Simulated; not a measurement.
# Ir2Sn7Li2, a composed functional: a self-consistent calculation at fixed positions

Program: an electronic-structure code (development build), plane waves with its own PAW datasets. The cell is a crystal's, with a point defect. It was generated, and needn't be a real material.

## Input

Lengths are in Å, energies in eV and positions fractional. Keys for the starting density, mixing and convergence are left out.

```yaml
crystal:
  lattice:
    - [-0.013536, 6.53874, -0.067696]
    - [6.659553, -0.013536, -0.024783]
    - [3.344318, 3.320809, -5.72978]
  atoms:
    - { symbol: Ir, position: [0.256068, 0.247229, 0.492895] }
    - { symbol: Ir, position: [0.74685, 0.756905, 0.494712] }
    - { symbol: Sn, position: [0.53623, 0.031097, 0.264499] }
    - { symbol: Sn, position: [0.022268, 0.21178, 0.276488] }
    - { symbol: Sn, position: [0.209678, 0.707364, 0.266979] }
    - { symbol: Sn, position: [0.792784, 0.29008, 0.736785] }
    - { symbol: Sn, position: [0.968294, 0.795939, 0.722036] }
    - { symbol: Sn, position: [0.46463, 0.981459, 0.732294] }
    - { symbol: Sn, position: [0.296853, 0.477204, 0.725179] }
    - { symbol: Li, position: [0.002595, 0.002652, 0.995305] }
    - { symbol: Li, position: [0.501021, 0.498184, 0.000206] }
kpoints:
  mp_grid: { grid: [3, 3, 3], shift: [0.5, 0.5, 0.5] }
magnetization:
  spin_polarized: false
scf:
  occupations: { method: fermi_dirac }
  lower_state_search: "off"
hamiltonian:
  pseudopotentials: { kind: paw }
  xc: { exchange: { b88: 0.39, slater: 0.61 }, correlation: lyp }
basis:
  ecutwfc: 420
```

## Result

- Free energy: -65174.0860 eV per cell, -5924.9169 eV per atom (its zero depends on the PAW datasets)
- Energy extrapolated to zero smearing: -65174.0051 eV per cell
- Valence electrons: 138
- k-points at the start of the run: 14
- Spin: not polarised

Electrons near each atom are the smooth valence density's integral over a sphere (radii in Å: Ir 1.40, Sn 1.40, Li 1.40). The spheres may overlap, only waves up to 11 Å⁻¹ are summed, and the values aren't ionic charges.

| Atom | Electrons |
|---|---|
| Ir 1 | 15.96 |
| Ir 2 | 15.95 |
| Sn 3 | 12.33 |
| Sn 4 | 12.26 |
| Sn 5 | 12.29 |
| Sn 6 | 12.28 |
| Sn 7 | 12.30 |
| Sn 8 | 12.31 |
| Sn 9 | 12.28 |
| Li 10 | 2.81 |
| Li 11 | 2.82 |

Long-wave Fourier components of the smooth valence density, as its integral over the cell times exp(-iG·r), in electrons:

| h k l | d, Å | Re | Im |
|---|---|---|---|
| 0 1 1 | 5.765 | -3.74 | -10.7 |
| 0 1 0 | 5.727 | 12.5 | -2.82 |
| 1 0 1 | 5.718 | -11.1 | -1.27 |
| 0 0 1 | 5.683 | -34.5 | 10.5 |
| 1 0 0 | 5.617 | 1.99 | -10.4 |
| 1 -1 0 | 4.675 | 2.11 | 9.87 |
| 1 1 1 | 4.655 | 18.2 | -0.24 |
| 1 1 2 | 3.637 | -15.3 | -10.4 |
| 1 -1 1 | 3.627 | -8.03 | 2.63 |
| 1 -1 -1 | 3.594 | -27.0 | -5.34 |
| 1 1 0 | 3.567 | -17.1 | 10.4 |
| 0 2 1 | 3.330 | 1.51 | 9.03 |
| 1 0 2 | 3.308 | -1.09 | 8.56 |
| 0 1 2 | 3.304 | -5.05 | 4.17 |

This state isn't known to be the ground state.
